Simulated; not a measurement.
# Ir2LiO6Ag3, PBEsol: a self-consistent calculation at fixed positions

Program: an electronic-structure code (development build), plane waves with its own PAW datasets. The cell is a slab in vacuum. It was generated, and needn't be a real material.

## Input

Lengths are in Å, energies in eV and positions fractional. Keys for the starting density, mixing and convergence are left out.

```yaml
crystal:
  lattice:
    - [5.222498, 0.0, 0.0]
    - [0.948978, 6.444413, 0.0]
    - [0.0, 0.0, 18.12912758]
  atoms:
    - { symbol: Ir, position: [0.573904, 0.102581, 0.51239157] }
    - { symbol: Ir, position: [0.071037, 0.159932, 0.59503419] }
    - { symbol: Li, position: [0.111862, 0.030633, 0.42957064] }
    - { symbol: O, position: [0.288561, 0.911353, 0.52992085] }
    - { symbol: O, position: [0.373719, 0.340861, 0.58125796] }
    - { symbol: O, position: [0.765979, 0.000955, 0.61054126] }
    - { symbol: O, position: [0.413561, 0.190716, 0.41530647] }
    - { symbol: O, position: [0.886091, 0.255417, 0.49914415] }
    - { symbol: O, position: [0.785507, 0.884459, 0.44095763] }
    - { symbol: Ag, position: [0.37034, 0.507467, 0.38945874] }
    - { symbol: Ag, position: [0.83842, 0.581208, 0.47392005] }
    - { symbol: Ag, position: [0.322915, 0.633292, 0.54984459] }
kpoints:
  mp_grid: { grid: [4, 3, 1], shift: [0.0, 0.5, 0.0] }
magnetization:
  spin_polarized: false
scf:
  occupations: { method: fermi_dirac }
hamiltonian:
  pseudopotentials: { kind: paw }
  xc: pbesol
basis:
  ecutwfc: 420
```

## Result

- Free energy: -49718.1586 eV per cell, -4143.1799 eV per atom (its zero depends on the PAW datasets)
- Energy extrapolated to zero smearing: -49718.0125 eV per cell
- Valence electrons: 130
- k-points at the start of the run: 7
- Spin: not polarised

Electrons near each atom are the smooth valence density's integral over a sphere (radii in Å: Ir 1.40, Li 1.40, O 0.95, Ag 1.40). The spheres may overlap, only waves up to 11 Å⁻¹ are summed, and the values aren't ionic charges.

| Atom | Electrons |
|---|---|
| Ir 1 | 16.03 |
| Ir 2 | 15.77 |
| Li 3 | 3.01 |
| O 4 | 5.66 |
| O 5 | 5.58 |
| O 6 | 5.48 |
| O 7 | 5.55 |
| O 8 | 5.59 |
| O 9 | 5.51 |
| Ag 10 | 17.91 |
| Ag 11 | 18.07 |
| Ag 12 | 18.51 |

Long-wave Fourier components of the smooth valence density, as its integral over the cell times exp(-iG·r), in electrons:

| h k l | d, Å | Re | Im |
|---|---|---|---|
| 0 0 1 | 18.129 | -116 | 2.81 |
| 0 0 2 | 9.065 | 80.7 | -5.78 |
| 0 1 0 | 6.444 | -7.72 | -8.94 |
| 0 1 1 | 6.072 | 12.0 | 20.8 |
| 0 1 -1 | 6.072 | 0.50 | -7.94 |
| 0 0 3 | 6.043 | -38.4 | 8.60 |
| 0 1 2 | 5.252 | -11.4 | -21.3 |
| 0 1 -2 | 5.252 | 6.17 | 20.8 |
| 1 0 0 | 5.167 | -11.9 | -11.4 |
| 1 0 1 | 4.969 | 11.5 | 16.4 |
| 1 0 -1 | 4.969 | 8.97 | -1.22 |
| 0 0 4 | 4.532 | 4.50 | -10.5 |
| 1 0 2 | 4.489 | -11.6 | -9.75 |
| 1 0 -2 | 4.489 | -0.52 | 13.6 |

This state isn't known to be the ground state.
